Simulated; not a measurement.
# B2Ca2S2O2, PBE0: a self-consistent calculation at fixed positions

Program: an electronic-structure code (development build), plane waves with its own PAW datasets. The cell is a known structure type with other elements put in, at an estimated volume. It was generated, and needn't be a real material.

## Input

Lengths are in Å, energies in eV and positions fractional. Keys for the starting density, mixing and convergence are left out.

```yaml
crystal:
  lattice:
    - [1.809814, 3.134689, 0.0]
    - [-1.809814, 3.134689, 0.0]
    - [0.0, 0.0, 10.948896]
  atoms:
    - { symbol: B, position: [0.0, 0.0, 0.44016] }
    - { symbol: B, position: [0.0, 0.0, 0.94016] }
    - { symbol: Ca, position: [0.33333, 0.33334, 0.70707] }
    - { symbol: Ca, position: [0.66667, 0.66666, 0.20707] }
    - { symbol: S, position: [0.66667, 0.66666, 0.52821] }
    - { symbol: S, position: [0.33333, 0.33334, 0.02821] }
    - { symbol: O, position: [0.0, 0.0, 0.2756] }
    - { symbol: O, position: [0.0, 0.0, 0.7756] }
kpoints:
  mp_grid: { grid: [4, 4, 1], shift: [0, 0, 0] }
magnetization:
  spin_polarized: false
scf:
  occupations: { method: fermi_dirac, width: 0.0125 }
hamiltonian:
  pseudopotentials: { kind: paw }
  xc: pbe0
basis:
  ecutwfc: 420
```

## Result

The hybrid ran on the mesh above. Its free energy and density were then corrected to a 6×6×2 mesh, by adding the change that a PBE run showed between the two meshes.

- Free energy: -6889.4968 eV per cell, -861.1871 eV per atom (its zero depends on the PAW datasets)
- Valence electrons: 50
- k-points at the start of the run: 4
- Spin: not polarised

Electrons near each atom are the smooth valence density's integral over a sphere (radii in Å: B 1.15, Ca 1.40, S 1.32, O 0.95). The spheres may overlap, only waves up to 11 Å⁻¹ are summed, and the values aren't ionic charges.

| Atom | Electrons |
|---|---|
| B 1 | 2.31 |
| B 2 | 2.31 |
| Ca 3 | 8.69 |
| Ca 4 | 8.69 |
| S 5 | 5.33 |
| S 6 | 5.33 |
| O 7 | 5.70 |
| O 8 | 5.70 |

Long-wave Fourier components of the smooth valence density, as its integral over the cell times exp(-iG·r), in electrons:

| h k l | d, Å | Re | Im |
|---|---|---|---|
| 0 0 2 | 5.474 | -12.2 | -5.00 |
| 0 1 0 | 3.135 | 3.26 | 0.00 |
| 1 0 0 | 3.135 | 3.26 | 0.00 |
| 1 1 0 | 3.135 | 3.26 | 0.00 |
| 0 1 1 | 3.014 | 8.67 | -1.86 |
| 0 1 -1 | 3.014 | -8.67 | -1.86 |
| 1 0 1 | 3.014 | 8.67 | -1.86 |
| 1 0 -1 | 3.014 | -8.67 | -1.86 |
| 1 1 1 | 3.014 | -8.67 | 1.86 |
| 1 1 -1 | 3.014 | 8.67 | 1.86 |
| 0 0 4 | 2.737 | 15.5 | 3.21 |
| 0 1 2 | 2.720 | -4.15 | 7.35 |
| 0 1 -2 | 2.720 | -4.15 | -7.35 |
| 1 0 2 | 2.720 | -4.15 | 7.35 |

This state isn't known to be the ground state.
